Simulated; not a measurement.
# CaIr2As2, a composed functional: a self-consistent calculation at fixed positions

Program: an electronic-structure code (development build), plane waves with its own PAW datasets. The cell is a known structure type with other elements put in, at an estimated volume. It was generated, and needn't be a real material.

## Input

Lengths are in Å, energies in eV and positions fractional. Keys for the starting density, mixing and convergence are left out.

```yaml
crystal:
  lattice:
    - [2.178598, 3.773442, 0.0]
    - [-2.178598, 3.773442, 0.0]
    - [0.0, 0.0, 7.158251]
  atoms:
    - { symbol: Ca, position: [0.0, 0.0, 0.0] }
    - { symbol: Ir, position: [0.3333, 0.3334, 0.6342] }
    - { symbol: Ir, position: [0.6667, 0.6666, 0.3658] }
    - { symbol: As, position: [0.3333, 0.3334, 0.2507] }
    - { symbol: As, position: [0.6667, 0.6666, 0.7493] }
kpoints:
  mp_grid: { grid: [5, 5, 3], shift: [0.0, 0.0, 0.5] }
magnetization:
  spin_polarized: false
scf:
  occupations: { method: fermi_dirac }
  lower_state_search: "off"
hamiltonian:
  pseudopotentials: { kind: paw }
  xc:
    exchange: { pbe: { weight: 1.0, kappa: 0.961, mu: 0.1294 } }
    correlation: pbesol
basis:
  ecutwfc: 420
```

## Result

- Free energy: -35050.8553 eV per cell, -7010.1711 eV per atom (its zero depends on the PAW datasets)
- Energy extrapolated to zero smearing: -35050.7943 eV per cell
- Valence electrons: 74
- k-points at the start of the run: 24
- Spin: not polarised

Electrons near each atom are the smooth valence density's integral over a sphere (radii in Å: Ca 1.40, Ir 1.40, As 1.40). The spheres may overlap, only waves up to 11 Å⁻¹ are summed, and the values aren't ionic charges.

| Atom | Electrons |
|---|---|
| Ca 1 | 8.39 |
| Ir 2 | 15.65 |
| Ir 3 | 15.65 |
| As 4 | 14.03 |
| As 5 | 14.03 |

Long-wave Fourier components of the smooth valence density, as its integral over the cell times exp(-iG·r), in electrons:

| h k l | d, Å | Re | Im |
|---|---|---|---|
| 0 0 1 | 7.158 | -11.9 | 0.00 |
| 0 1 0 | 3.773 | -16.8 | 0.00 |
| 1 0 0 | 3.773 | -16.7 | 0.00 |
| 1 1 0 | 3.773 | -16.7 | 0.00 |
| 0 0 2 | 3.579 | -18.6 | 0.00 |
| 0 1 1 | 3.338 | 8.95 | 0.00 |
| 0 1 -1 | 3.338 | 17.6 | 0.00 |
| 1 0 1 | 3.338 | 8.94 | 0.00 |
| 1 0 -1 | 3.338 | 17.6 | 0.00 |
| 1 1 1 | 3.338 | 17.6 | 0.00 |
| 1 1 -1 | 3.338 | 8.94 | 0.00 |
| 0 1 2 | 2.597 | 0.55 | 0.00 |
| 0 1 -2 | 2.597 | 29.3 | 0.00 |
| 1 0 2 | 2.597 | 0.53 | 0.00 |

This state isn't known to be the ground state.
